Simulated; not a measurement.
# Nb2Cr4, a composed functional: a self-consistent calculation at fixed positions

Program: an electronic-structure code (development build), plane waves with its own PAW datasets. The cell matches entry 1524739 of the Crystallography Open Database, at 1.031 times its volume per atom.

## Input

Lengths are in Å, energies in eV and positions fractional. Keys for the starting density, mixing and convergence are left out.

```yaml
crystal:
  lattice:
    - [0.0, 3.522785, 3.522785]
    - [3.522785, 0.0, 3.522785]
    - [3.522785, 3.522785, 0.0]
  atoms:
    - { symbol: Nb, position: [0.0, 0.0, 0.0] }
    - { symbol: Nb, position: [0.25, 0.25, 0.25] }
    - { symbol: Cr, position: [0.625, 0.625, 0.625] }
    - { symbol: Cr, position: [0.125, 0.625, 0.625] }
    - { symbol: Cr, position: [0.625, 0.625, 0.125] }
    - { symbol: Cr, position: [0.625, 0.125, 0.625] }
kpoints:
  mp_grid: { grid: [3, 3, 3], shift: [0, 0, 0] }
magnetization:
  spin_polarized: false
scf:
  occupations: { method: methfessel_paxton, width: 0.0208 }
hamiltonian:
  pseudopotentials: { kind: paw }
  xc: { exchange: pbe, correlation: pbe, exx: { coeff: 0.101 } }
basis:
  ecutwfc: 420
```

## Result

The hybrid ran on the mesh above. Its free energy and density were then corrected to a 5×5×5 mesh, by adding the change that a PBE run showed between the two meshes.

- Free energy: -22613.5689 eV per cell, -3768.9281 eV per atom (its zero depends on the PAW datasets)
- Valence electrons: 82
- k-points at the start of the run: 4
- Spin: not polarised

Electrons near each atom are the smooth valence density's integral over a sphere (radii in Å: Nb 1.40, Cr 1.40). The spheres may overlap, only waves up to 11 Å⁻¹ are summed, and the values aren't ionic charges.

| Atom | Electrons |
|---|---|
| Nb 1 | 11.23 |
| Nb 2 | 11.23 |
| Cr 3 | 13.81 |
| Cr 4 | 13.81 |
| Cr 5 | 13.81 |
| Cr 6 | 13.81 |

Long-wave Fourier components of the smooth valence density, as its integral over the cell times exp(-iG·r), in electrons:

| h k l | d, Å | Re | Im |
|---|---|---|---|
| 0 1 0 | 4.068 | -6.80 | 6.80 |
| 1 0 0 | 4.068 | -6.80 | 6.80 |
| 0 0 1 | 4.068 | -6.80 | 6.80 |
| 1 1 1 | 4.068 | -6.80 | -6.80 |
| 1 -1 0 | 2.491 | 10.6 | 0.00 |
| 0 1 -1 | 2.491 | 10.6 | 0.00 |
| 1 0 -1 | 2.491 | 10.6 | 0.00 |
| 1 1 2 | 2.491 | 10.6 | 0.00 |
| 1 2 1 | 2.491 | 10.6 | 0.00 |
| 2 1 1 | 2.491 | 10.6 | 0.00 |
| 0 2 1 | 2.124 | 13.9 | 13.9 |
| 1 2 0 | 2.124 | 13.9 | 13.9 |
| 1 2 2 | 2.124 | 13.9 | -13.9 |
| 1 -1 1 | 2.124 | 13.9 | -13.9 |

This state isn't known to be the ground state.
